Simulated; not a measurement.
# HgAsO6, PBE: a self-consistent calculation at fixed positions

Program: an electronic-structure code (development build), plane waves with its own PAW datasets. The cell is a crystal's, with a point defect. It was generated, and needn't be a real material.

## Input

Lengths are in Å, energies in eV and positions fractional. Keys for the starting density, mixing and convergence are left out.

```yaml
crystal:
  lattice:
    - [4.897213, -0.02107, 0.021413]
    - [-2.466854, 4.183257, 0.015826]
    - [0.022009, 0.03149, 5.135311]
  atoms:
    - { symbol: Hg, position: [0.00783, 0.996213, 0.997822] }
    - { symbol: As, position: [0.325833, 0.666291, 0.503399] }
    - { symbol: O, position: [0.384436, 0.006801, 0.295405] }
    - { symbol: O, position: [0.000752, 0.382553, 0.285056] }
    - { symbol: O, position: [0.621919, 0.623213, 0.291563] }
    - { symbol: O, position: [0.991306, 0.614378, 0.699794] }
    - { symbol: O, position: [0.613909, 0.000863, 0.712829] }
    - { symbol: O, position: [0.38154, 0.388469, 0.707685] }
kpoints:
  mp_grid: { grid: [4, 4, 4], shift: [0.5, 0.5, 0.5] }
magnetization:
  spin_polarized: false
scf:
  occupations: { method: fermi_dirac }
  lower_state_search: "off"
hamiltonian:
  pseudopotentials: { kind: paw }
  xc: pbe
basis:
  ecutwfc: 420
```

## Result

- Free energy: -22057.0781 eV per cell, -2757.1348 eV per atom (its zero depends on the PAW datasets)
- Energy extrapolated to zero smearing: -22056.9164 eV per cell
- Valence electrons: 71
- k-points at the start of the run: 32
- Spin: not polarised

Electrons near each atom are the smooth valence density's integral over a sphere (radii in Å: Hg 1.40, As 1.40, O 0.95). The spheres may overlap, only waves up to 11 Å⁻¹ are summed, and the values aren't ionic charges.

| Atom | Electrons |
|---|---|
| Hg 1 | 18.27 |
| As 2 | 15.89 |
| O 3 | 5.42 |
| O 4 | 5.41 |
| O 5 | 5.40 |
| O 6 | 5.45 |
| O 7 | 5.41 |
| O 8 | 5.45 |

Long-wave Fourier components of the smooth valence density, as its integral over the cell times exp(-iG·r), in electrons:

| h k l | d, Å | Re | Im |
|---|---|---|---|
| 0 0 1 | 5.135 | -4.37 | 0.43 |
| 1 -1 0 | 4.240 | 4.23 | 8.59 |
| 1 0 0 | 4.207 | 5.01 | -10.7 |
| 0 1 0 | 4.172 | 4.42 | 10.3 |
| 1 0 1 | 3.277 | 19.1 | 8.43 |
| 1 -1 1 | 3.271 | 19.6 | -9.17 |
| 1 -1 -1 | 3.267 | 20.0 | -9.21 |
| 0 1 1 | 3.258 | 19.2 | -8.91 |
| 1 0 -1 | 3.233 | 18.6 | 8.72 |
| 0 1 -1 | 3.218 | 19.7 | -8.71 |
| 0 0 2 | 2.567 | -0.38 | -0.41 |
| 2 -1 0 | 2.449 | 9.00 | -0.73 |
| 1 -2 0 | 2.428 | 8.39 | -1.22 |
| 1 1 0 | 2.410 | 7.95 | 0.07 |

This state isn't known to be the ground state.
